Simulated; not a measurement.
# BiAgN2Cl5, PBE: a self-consistent calculation at fixed positions

Program: an electronic-structure code (development build), plane waves with its own PAW datasets. The cell is a crystal's, with a point defect. It was generated, and needn't be a real material.

## Input

Lengths are in Å, energies in eV and positions fractional. Keys for the starting density, mixing and convergence are left out.

```yaml
crystal:
  lattice:
    - [0.01395, 4.992135, 4.899025]
    - [4.686735, 0.152373, 4.760602]
    - [4.74624, 4.913217, 0.092868]
  atoms:
    - { symbol: Bi, position: [0.997321, 0.978846, 0.955678] }
    - { symbol: Ag, position: [0.524953, 0.473716, 0.522275] }
    - { symbol: "N", position: [0.735849, 0.805145, 0.722496] }
    - { symbol: "N", position: [0.257383, 0.21944, 0.277716] }
    - { symbol: Cl, position: [0.736395, 0.744405, 0.270496] }
    - { symbol: Cl, position: [0.263161, 0.224695, 0.735204] }
    - { symbol: Cl, position: [0.251644, 0.758548, 0.753427] }
    - { symbol: Cl, position: [0.71989, 0.260529, 0.763184] }
    - { symbol: Cl, position: [0.215316, 0.794505, 0.27396] }
kpoints:
  mp_grid: { grid: [3, 4, 4], shift: [0.0, 0.0, 0.5] }
magnetization:
  spin_polarized: false
scf:
  occupations: { method: fermi_dirac, width: 0.0432 }
  lower_state_search: "off"
hamiltonian:
  pseudopotentials: { kind: paw }
  xc: pbe
total_charge: -2
basis:
  ecutwfc: 420
```

## Result

- Free energy: -26127.9145 eV per cell, -2903.1016 eV per atom (its zero depends on the PAW datasets)
- Energy extrapolated to zero smearing: -26127.8294 eV per cell
- Valence electrons: 81
- k-points at the start of the run: 24
- Spin: not polarised

Electrons near each atom are the smooth valence density's integral over a sphere (radii in Å: Bi 1.40, Ag 1.40, N 1.02, Cl 1.28). The spheres may overlap, only waves up to 11 Å⁻¹ are summed, and the values aren't ionic charges.

| Atom | Electrons |
|---|---|
| Bi 1 | 13.51 |
| Ag 2 | 18.49 |
| N 3 | 4.21 |
| N 4 | 4.21 |
| Cl 5 | 6.44 |
| Cl 6 | 6.36 |
| Cl 7 | 6.75 |
| Cl 8 | 6.61 |
| Cl 9 | 6.24 |

Long-wave Fourier components of the smooth valence density, as its integral over the cell times exp(-iG·r), in electrons:

| h k l | d, Å | Re | Im |
|---|---|---|---|
| 1 1 1 | 5.625 | -5.75 | 13.0 |
| 1 0 0 | 5.604 | -5.89 | -2.98 |
| 0 0 1 | 5.487 | -8.04 | 11.2 |
| 0 1 0 | 5.396 | 0.07 | 4.20 |
| 1 0 1 | 4.872 | 22.7 | -2.89 |
| 1 1 0 | 4.779 | 23.5 | 1.20 |
| 0 1 1 | 4.709 | 32.7 | 3.66 |
| 2 1 1 | 3.497 | 16.2 | -2.42 |
| 1 1 2 | 3.413 | 23.2 | 4.26 |
| 1 0 -1 | 3.371 | 24.9 | -0.01 |
| 1 -1 0 | 3.360 | 24.8 | -8.51 |
| 1 2 1 | 3.337 | 23.6 | 1.28 |
| 0 1 -1 | 3.333 | 15.8 | 1.76 |
| 2 1 2 | 2.973 | -4.71 | 13.9 |

This state isn't known to be the ground state.
